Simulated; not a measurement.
# Mg4O4H4F4, PBE: a self-consistent calculation at fixed positions

Program: an electronic-structure code (development build), plane waves with its own PAW datasets. The cell is disordered. It was generated, and needn't be a real material.

## Input

Lengths are in Å, energies in eV and positions fractional. Keys for the starting density, mixing and convergence are left out.

```yaml
crystal:
  lattice:
    - [5.798751, -0.388075, 0.92575]
    - [-0.670367, 5.097532, 1.041971]
    - [0.867257, 0.574145, 5.61065]
  atoms:
    - { symbol: Mg, position: [0.896165, 0.172021, 0.950046] }
    - { symbol: Mg, position: [0.188812, 0.379311, 0.371369] }
    - { symbol: Mg, position: [0.907645, 0.746522, 0.704682] }
    - { symbol: Mg, position: [0.324474, 0.961367, 0.99592] }
    - { symbol: O, position: [0.673137, 0.536077, 0.3444] }
    - { symbol: O, position: [0.679964, 0.302676, 0.654641] }
    - { symbol: O, position: [0.778596, 0.141789, 0.399888] }
    - { symbol: O, position: [0.468402, 0.775485, 0.366691] }
    - { symbol: H, position: [0.021044, 0.042442, 0.273695] }
    - { symbol: H, position: [0.242726, 0.977262, 0.384018] }
    - { symbol: H, position: [0.239269, 0.584965, 0.680146] }
    - { symbol: H, position: [0.358768, 0.578012, 0.933867] }
    - { symbol: F, position: [0.960063, 0.536727, 0.110983] }
    - { symbol: F, position: [0.512594, 0.141896, 0.301465] }
    - { symbol: F, position: [0.548074, 0.840936, 0.645303] }
    - { symbol: F, position: [0.541942, 0.408585, 0.99263] }
kpoints:
  mp_grid: { grid: [4, 4, 4], shift: [0.5, 0.5, 0.0] }
magnetization:
  spin_polarized: false
scf:
  occupations: { method: fermi_dirac }
  lower_state_search: "off"
hamiltonian:
  pseudopotentials: { kind: paw }
  xc: pbe
basis:
  ecutwfc: 420
```

## Result

- Free energy: -13239.0660 eV per cell, -827.4416 eV per atom (its zero depends on the PAW datasets)
- Energy extrapolated to zero smearing: -13238.9480 eV per cell
- Valence electrons: 96
- k-points at the start of the run: 32
- Spin: not polarised

Electrons near each atom are the smooth valence density's integral over a sphere (radii in Å: Mg 1.40, O 0.95, H 0.66, F 0.96). The spheres may overlap, only waves up to 11 Å⁻¹ are summed, and the values aren't ionic charges.

| Atom | Electrons |
|---|---|
| Mg 1 | 8.87 |
| Mg 2 | 8.79 |
| Mg 3 | 8.78 |
| Mg 4 | 8.79 |
| O 5 | 5.29 |
| O 6 | 5.38 |
| O 7 | 5.41 |
| O 8 | 5.37 |
| H 9 | 0.58 |
| H 10 | 0.56 |
| H 11 | 0.52 |
| H 12 | 0.50 |
| F 13 | 6.66 |
| F 14 | 6.69 |
| F 15 | 6.65 |
| F 16 | 6.68 |

Long-wave Fourier components of the smooth valence density, as its integral over the cell times exp(-iG·r), in electrons:

| h k l | d, Å | Re | Im |
|---|---|---|---|
| 1 0 0 | 5.422 | -8.04 | 11.6 |
| 0 0 1 | 5.122 | -0.73 | -7.38 |
| 0 1 0 | 4.870 | -0.85 | -6.39 |
| 1 0 1 | 4.650 | -1.33 | 0.36 |
| 0 1 1 | 4.344 | -9.48 | 0.92 |
| 1 -1 0 | 4.212 | -11.5 | -1.48 |
| 1 1 1 | 3.515 | 5.94 | -1.00 |
| 1 -1 -1 | 3.278 | -5.77 | -14.9 |
| 1 -1 1 | 3.229 | 0.00 | -7.04 |
| 1 1 0 | 3.228 | -1.83 | -4.87 |
| 1 0 -1 | 3.194 | 14.2 | -9.59 |
| 0 1 -1 | 3.049 | 11.8 | -10.1 |
| 2 0 1 | 2.858 | 1.46 | 17.6 |
| 1 0 2 | 2.724 | 5.04 | -10.7 |

This state isn't known to be the ground state.
